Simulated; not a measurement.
# HgF, r2SCAN: a self-consistent calculation at fixed positions

Program: an electronic-structure code (development build), plane waves with its own PAW datasets. The system is an isolated atom, molecule or cluster in a periodic box.

## Input

Lengths are in Å, energies in eV and positions fractional. Keys for the starting density, mixing and convergence are left out.

```yaml
crystal:
  lattice:
    - [12.506848, 0.0, 0.0]
    - [0.0, 12.506848, 0.0]
    - [0.0, 0.0, 12.506848]
  atoms:
    - { symbol: Hg, position: [0.5, 0.5, 0.365737536], spin: 1.0 }
    - { symbol: F, position: [0.5, 0.5, 0.634262464], spin: 1.0 }
kpoints:
  mp_grid: { grid: [1, 1, 1], shift: [0.0, 0.0, 0.0] }
magnetization:
  spin_polarized: true
scf:
  occupations: { method: gaussian, width: 0.1867 }
hamiltonian:
  pseudopotentials: { kind: paw }
  xc: r2scan
basis:
  ecutwfc: 500
total_charge: -1
```

## Result

- Free energy: -14638.3659 eV per cell, -7319.1830 eV per atom (its zero depends on the PAW datasets)
- Energy extrapolated to zero smearing: -14638.3659 eV per cell
- Valence electrons: 28
- k-points at the start of the run: 1
- Spin: collinear, with every site's spin moment under 0.01 μB

Electrons near each atom are the smooth valence density's integral over a sphere (radii in Å: Hg 1.40, F 0.96). The spheres may overlap, only waves up to 11 Å⁻¹ are summed, and the values aren't ionic charges.

| Atom | Electrons |
|---|---|
| Hg 1 | 18.48 |
| F 2 | 6.62 |

Long-wave Fourier components of the smooth valence density, as its integral over the cell times exp(-iG·r), in electrons:

| h k l | d, Å | Re | Im |
|---|---|---|---|
| 0 0 1 | 12.507 | -18.0 | -8.85 |
| 0 1 0 | 12.507 | -27.2 | 0.00 |
| 1 0 0 | 12.507 | -27.2 | 0.00 |
| 0 1 1 | 8.844 | 17.5 | 8.54 |
| 0 1 -1 | 8.844 | 17.5 | -8.54 |
| 1 0 1 | 8.844 | 17.5 | 8.54 |
| 1 0 -1 | 8.844 | 17.5 | -8.54 |
| 1 1 0 | 8.844 | 26.4 | 0.00 |
| 1 -1 0 | 8.844 | 26.4 | 0.00 |
| 1 1 1 | 7.221 | -17.0 | -8.24 |
| 1 1 -1 | 7.221 | -17.0 | 8.24 |
| 1 -1 1 | 7.221 | -17.0 | -8.24 |
| 1 -1 -1 | 7.221 | -17.0 | 8.24 |
| 0 0 2 | 6.253 | -3.11 | 10.5 |

This state isn't known to be the ground state.
